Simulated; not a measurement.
# I6Cs2Pt, a composed functional: a self-consistent calculation at fixed positions

Program: an electronic-structure code (development build), plane waves with its own PAW datasets. The cell is strained, with displaced atoms. It was generated, and needn't be a real material.

## Input

Lengths are in Å, energies in eV and positions fractional. Keys for the starting density, mixing and convergence are left out.

```yaml
crystal:
  lattice:
    - [-6.3e-05, 5.502953, 5.413114]
    - [5.525029, -0.133971, 5.547021]
    - [5.451489, 5.56332, -0.060431]
  atoms:
    - { symbol: I, position: [0.207241, 0.199837, 0.771198] }
    - { symbol: I, position: [0.780652, 0.730041, 0.229195] }
    - { symbol: I, position: [0.819678, 0.23365, 0.181174] }
    - { symbol: I, position: [0.235688, 0.73375, 0.75541] }
    - { symbol: I, position: [0.26, 0.769984, 0.220588] }
    - { symbol: I, position: [0.739626, 0.212611, 0.78351] }
    - { symbol: Cs, position: [0.27729, 0.277046, 0.227125] }
    - { symbol: Cs, position: [0.816204, 0.715279, 0.749144] }
    - { symbol: Pt, position: [0.997117, 0.95869, 0.058843] }
kpoints:
  mp_grid: { grid: [3, 3, 3], shift: [0.0, 0.0, 0.0] }
magnetization:
  spin_polarized: false
scf:
  occupations: { method: fermi_dirac, width: 0.1425 }
  lower_state_search: "off"
hamiltonian:
  pseudopotentials: { kind: paw }
  xc: { exchange: r2scan, correlation: pbesol }
basis:
  ecutwfc: 500
```

## Result

- Free energy: -69174.2157 eV per cell, -7686.0240 eV per atom (its zero depends on the PAW datasets)
- Energy extrapolated to zero smearing: -69174.1754 eV per cell
- Valence electrons: 138
- k-points at the start of the run: 14
- Spin: not polarised

Electrons near each atom are the smooth valence density's integral over a sphere (radii in Å: I 1.40, Cs 1.40, Pt 1.40). The spheres may overlap, only waves up to 11 Å⁻¹ are summed, and the values aren't ionic charges.

| Atom | Electrons |
|---|---|
| I 1 | 15.20 |
| I 2 | 15.23 |
| I 3 | 15.40 |
| I 4 | 15.14 |
| I 5 | 15.25 |
| I 6 | 15.10 |
| Cs 7 | 6.70 |
| Cs 8 | 6.72 |
| Pt 9 | 17.49 |

Long-wave Fourier components of the smooth valence density, as the integral over the cell of the density times exp(-iG·r), in electrons:

| h k l | d, Å | Re | Im |
|---|---|---|---|
| 0 1 0 | 6.519 | 20.9 | 4.95 |
| 0 0 1 | 6.404 | 32.2 | -4.18 |
| 1 1 1 | 6.314 | 19.0 | 0.02 |
| 1 0 0 | 6.313 | 29.9 | -1.26 |
| 1 0 1 | 5.597 | 31.0 | -0.54 |
| 1 1 0 | 5.507 | 31.6 | 0.17 |
| 0 1 1 | 5.488 | 32.5 | -3.80 |
| 0 1 -1 | 3.996 | -3.03 | -1.82 |
| 1 -1 0 | 3.944 | -2.52 | -2.47 |
| 1 2 1 | 3.913 | 0.48 | -13.4 |
| 1 1 2 | 3.893 | -2.82 | -9.26 |
| 1 0 -1 | 3.862 | 0.99 | 8.97 |
| 2 1 1 | 3.859 | -1.53 | -13.7 |
| 1 -1 1 | 3.413 | 6.30 | -7.17 |

This state isn't known to be the ground state.
